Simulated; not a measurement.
# Cd2P2Li4S8, a composed functional: a self-consistent calculation at fixed positions

Program: an electronic-structure code (development build), plane waves with its own PAW datasets. The cell is a known structure type with other elements put in, at an estimated volume. It was generated, and needn't be a real material.

## Input

Lengths are in Å, energies in eV and positions fractional. Keys for the starting density, mixing and convergence are left out.

```yaml
crystal:
  lattice:
    - [7.8271, 0.0, 0.0]
    - [0.0, 6.92921, 0.0]
    - [0.0, 0.0, 6.442634]
  atoms:
    - { symbol: Cd, position: [0.0, 0.85255, 0.37172] }
    - { symbol: Cd, position: [0.5, 0.14745, 0.87172] }
    - { symbol: P, position: [0.5, 0.82613, 0.37507] }
    - { symbol: P, position: [0.0, 0.17387, 0.87507] }
    - { symbol: Li, position: [0.7546, 0.6689, 0.877] }
    - { symbol: Li, position: [0.7454, 0.3311, 0.377] }
    - { symbol: Li, position: [0.2454, 0.6689, 0.877] }
    - { symbol: Li, position: [0.2546, 0.3311, 0.377] }
    - { symbol: S, position: [0.0, 0.86589, 0.77174] }
    - { symbol: S, position: [0.5, 0.13411, 0.27174] }
    - { symbol: S, position: [0.72929, 0.66872, 0.25376] }
    - { symbol: S, position: [0.77071, 0.33128, 0.75376] }
    - { symbol: S, position: [0.27071, 0.66872, 0.25376] }
    - { symbol: S, position: [0.22929, 0.33128, 0.75376] }
    - { symbol: S, position: [0.5, 0.80719, 0.72108] }
    - { symbol: S, position: [0.0, 0.19281, 0.22108] }
kpoints:
  mp_grid: { grid: [3, 3, 3], shift: [0.5, 0.0, 0.5] }
magnetization:
  spin_polarized: false
scf:
  occupations: { method: fermi_dirac, width: 0.0143 }
  lower_state_search: "off"
hamiltonian:
  pseudopotentials: { kind: paw }
  xc: { exchange: { rpbe: 0.88, b88: 0.12 }, correlation: lda }
basis:
  ecutwfc: 420
```

## Result

- Free energy: -26408.2234 eV per cell, -1650.5140 eV per atom (its zero depends on the PAW datasets)
- Energy extrapolated to zero smearing: -26408.2211 eV per cell
- Valence electrons: 110
- k-points at the start of the run: 8
- Spin: not polarised

Electrons near each atom are the smooth valence density's integral over a sphere (radii in Å: Cd 1.40, P 1.39, Li 1.40, S 1.32). The spheres may overlap, only waves up to 11 Å⁻¹ are summed, and the values aren't ionic charges.

| Atom | Electrons |
|---|---|
| Cd 1 | 18.70 |
| Cd 2 | 18.70 |
| P 3 | 4.66 |
| P 4 | 4.66 |
| Li 5 | 2.81 |
| Li 6 | 2.81 |
| Li 7 | 2.81 |
| Li 8 | 2.81 |
| S 9 | 5.41 |
| S 10 | 5.41 |
| S 11 | 5.40 |
| S 12 | 5.40 |
| S 13 | 5.40 |
| S 14 | 5.40 |
| S 15 | 5.43 |
| S 16 | 5.43 |

Long-wave Fourier components of the smooth valence density, as its integral over the cell times exp(-iG·r), in electrons:

| h k l | d, Å | Re | Im |
|---|---|---|---|
| 0 1 0 | 6.929 | 21.0 | 0.00 |
| 1 1 0 | 5.188 | 0.00 | 17.8 |
| 1 -1 0 | 5.188 | 0.00 | -17.8 |
| 1 0 1 | 4.974 | -15.7 | -17.3 |
| 1 0 -1 | 4.974 | -15.7 | 17.3 |
| 0 1 1 | 4.718 | 18.2 | -17.5 |
| 0 1 -1 | 4.718 | -18.2 | -17.5 |
| 1 1 1 | 4.041 | -10.2 | -10.6 |
| 1 1 -1 | 4.041 | -10.2 | 10.6 |
| 1 -1 1 | 4.041 | -10.2 | -10.6 |
| 1 -1 -1 | 4.041 | -10.2 | 10.6 |
| 2 0 0 | 3.914 | 27.8 | 0.00 |
| 0 2 0 | 3.465 | -27.5 | 0.00 |
| 2 1 0 | 3.408 | 36.0 | 0.00 |

This state isn't known to be the ground state.
